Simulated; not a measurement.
# ReSb2Cl6, r2SCAN: a self-consistent calculation at fixed positions

Program: an electronic-structure code (development build), plane waves with its own PAW datasets. The cell is a known structure type with other elements put in, then strained and with its atoms displaced. It was generated, and needn't be a real material.

## Input

Lengths are in Å, energies in eV and positions fractional. Keys for the starting density, mixing and convergence are left out.

```yaml
crystal:
  lattice:
    - [0.007314, 4.910017, 4.780564]
    - [4.753177, 0.118384, 4.669494]
    - [4.832546, 4.878316, 0.039015]
  atoms:
    - { symbol: Re, position: [0.012906, 0.004588, 0.977028] }
    - { symbol: Sb, position: [0.235255, 0.24631, 0.254024] }
    - { symbol: Sb, position: [0.737624, 0.75438, 0.746858] }
    - { symbol: Cl, position: [0.730129, 0.265974, 0.241895] }
    - { symbol: Cl, position: [0.230015, 0.777299, 0.236656] }
    - { symbol: Cl, position: [0.226161, 0.76127, 0.76492] }
    - { symbol: Cl, position: [0.751435, 0.242984, 0.750194] }
    - { symbol: Cl, position: [0.245471, 0.231177, 0.760023] }
    - { symbol: Cl, position: [0.760872, 0.75174, 0.245829] }
kpoints:
  mp_grid: { grid: [3, 4, 3], shift: [0.0, 0.0, 0.0] }
magnetization:
  spin_polarized: false
scf:
  occupations: { method: fermi_dirac }
  lower_state_search: "off"
hamiltonian:
  pseudopotentials: { kind: paw }
  xc: r2scan
total_charge: -1
basis:
  ecutwfc: 500
```

## Result

- Free energy: -30374.7921 eV per cell, -3374.9769 eV per atom (its zero depends on the PAW datasets)
- Energy extrapolated to zero smearing: -30374.6762 eV per cell
- Valence electrons: 88
- k-points at the start of the run: 19
- Spin: not polarised

Electrons near each atom are the smooth valence density's integral over a sphere (radii in Å: Re 1.40, Sb 1.40, Cl 1.28). The spheres may overlap, only waves up to 11 Å⁻¹ are summed, and the values aren't ionic charges.

| Atom | Electrons |
|---|---|
| Re 1 | 14.11 |
| Sb 2 | 12.79 |
| Sb 3 | 12.79 |
| Cl 4 | 6.22 |
| Cl 5 | 6.29 |
| Cl 6 | 6.37 |
| Cl 7 | 6.26 |
| Cl 8 | 6.39 |
| Cl 9 | 6.27 |

Long-wave Fourier components of the smooth valence density, as its integral over the cell times exp(-iG·r), in electrons:

| h k l | d, Å | Re | Im |
|---|---|---|---|
| 1 1 1 | 5.576 | 13.4 | 0.43 |
| 1 0 0 | 5.567 | 13.9 | -0.86 |
| 0 0 1 | 5.516 | 13.4 | 1.70 |
| 0 1 0 | 5.396 | 14.6 | -0.38 |
| 1 0 1 | 4.833 | -1.14 | -1.43 |
| 0 1 1 | 4.788 | -1.28 | 2.75 |
| 1 1 0 | 4.703 | -1.21 | -3.06 |
| 1 1 2 | 3.433 | 20.3 | 2.46 |
| 2 1 1 | 3.425 | 20.1 | 3.35 |
| 1 0 -1 | 3.382 | 20.1 | -1.57 |
| 1 -1 0 | 3.370 | 20.5 | -2.20 |
| 1 2 1 | 3.329 | 20.1 | 1.23 |
| 0 1 -1 | 3.318 | 20.1 | -1.83 |
| 2 1 2 | 2.941 | 8.42 | 0.75 |

This state isn't known to be the ground state.
